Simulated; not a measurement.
# O6H6Y2, BLYP: a self-consistent calculation at fixed positions

Program: an electronic-structure code (development build), plane waves with its own PAW datasets. The cell is strained, with displaced atoms. It was generated, and needn't be a real material.

## Input

Lengths are in Å, energies in eV and positions fractional. Keys for the starting density, mixing and convergence are left out.

```yaml
crystal:
  lattice:
    - [6.419642, 0.004372, 0.026575]
    - [-3.206035, 5.6399, -0.04346]
    - [0.015043, -0.019721, 3.630912]
  atoms:
    - { symbol: O, position: [0.388899, 0.319448, 0.266745] }
    - { symbol: O, position: [0.073262, 0.398205, 0.752599] }
    - { symbol: O, position: [0.690317, 0.085374, 0.261879] }
    - { symbol: O, position: [0.605358, 0.689251, 0.752541] }
    - { symbol: O, position: [0.901959, 0.599033, 0.240862] }
    - { symbol: O, position: [0.314853, 0.923244, 0.740427] }
    - { symbol: H, position: [0.247307, 0.128671, 0.256309] }
    - { symbol: H, position: [0.11538, 0.253415, 0.739201] }
    - { symbol: H, position: [0.868278, 0.113227, 0.241329] }
    - { symbol: H, position: [0.741796, 0.861903, 0.731045] }
    - { symbol: H, position: [0.881667, 0.736271, 0.236005] }
    - { symbol: H, position: [0.135904, 0.882197, 0.773622] }
    - { symbol: "Y", position: [0.336686, 0.668398, 0.262653] }
    - { symbol: "Y", position: [0.659202, 0.329348, 0.735091] }
kpoints:
  mp_grid: { grid: [3, 3, 5], shift: [0.5, 0.0, 0.0] }
magnetization:
  spin_polarized: false
scf:
  occupations: { method: fermi_dirac }
  lower_state_search: "off"
hamiltonian:
  pseudopotentials: { kind: paw }
  xc: blyp
basis:
  ecutwfc: 420
```

## Result

- Free energy: -11245.2162 eV per cell, -803.2297 eV per atom (its zero depends on the PAW datasets)
- Energy extrapolated to zero smearing: -11245.2162 eV per cell
- Valence electrons: 64
- k-points at the start of the run: 23
- Spin: not polarised

Electrons near each atom are the smooth valence density's integral over a sphere (radii in Å: O 0.95, H 0.66, Y 1.40). The spheres may overlap, only waves up to 11 Å⁻¹ are summed, and the values aren't ionic charges.

| Atom | Electrons |
|---|---|
| O 1 | 5.72 |
| O 2 | 5.73 |
| O 3 | 5.76 |
| O 4 | 5.80 |
| O 5 | 5.85 |
| O 6 | 5.77 |
| H 7 | 0.76 |
| H 8 | 0.79 |
| H 9 | 0.84 |
| H 10 | 0.92 |
| H 11 | 1.08 |
| H 12 | 0.88 |
| Y 13 | 8.70 |
| Y 14 | 8.73 |

Long-wave Fourier components of the smooth valence density, as its integral over the cell times exp(-iG·r), in electrons:

| h k l | d, Å | Re | Im |
|---|---|---|---|
| 0 1 0 | 5.642 | -9.90 | -0.24 |
| 1 0 0 | 5.583 | -10.2 | 0.57 |
| 1 -1 0 | 5.576 | -9.37 | -0.01 |
| 0 0 1 | 3.631 | -1.81 | 0.02 |
| 1 1 0 | 3.247 | -0.20 | -0.73 |
| 1 -2 0 | 3.243 | -0.14 | -0.38 |
| 2 -1 0 | 3.210 | 0.04 | -0.20 |
| 0 1 -1 | 3.068 | -1.62 | 0.35 |
| 1 -1 1 | 3.060 | 2.20 | -0.68 |
| 1 0 1 | 3.046 | 0.23 | 0.24 |
| 1 0 -1 | 3.041 | 2.52 | 0.43 |
| 0 1 1 | 3.038 | 1.23 | 1.28 |
| 1 -1 -1 | 3.025 | -1.39 | 0.59 |
| 0 2 0 | 2.821 | -5.08 | -0.05 |

This state isn't known to be the ground state.
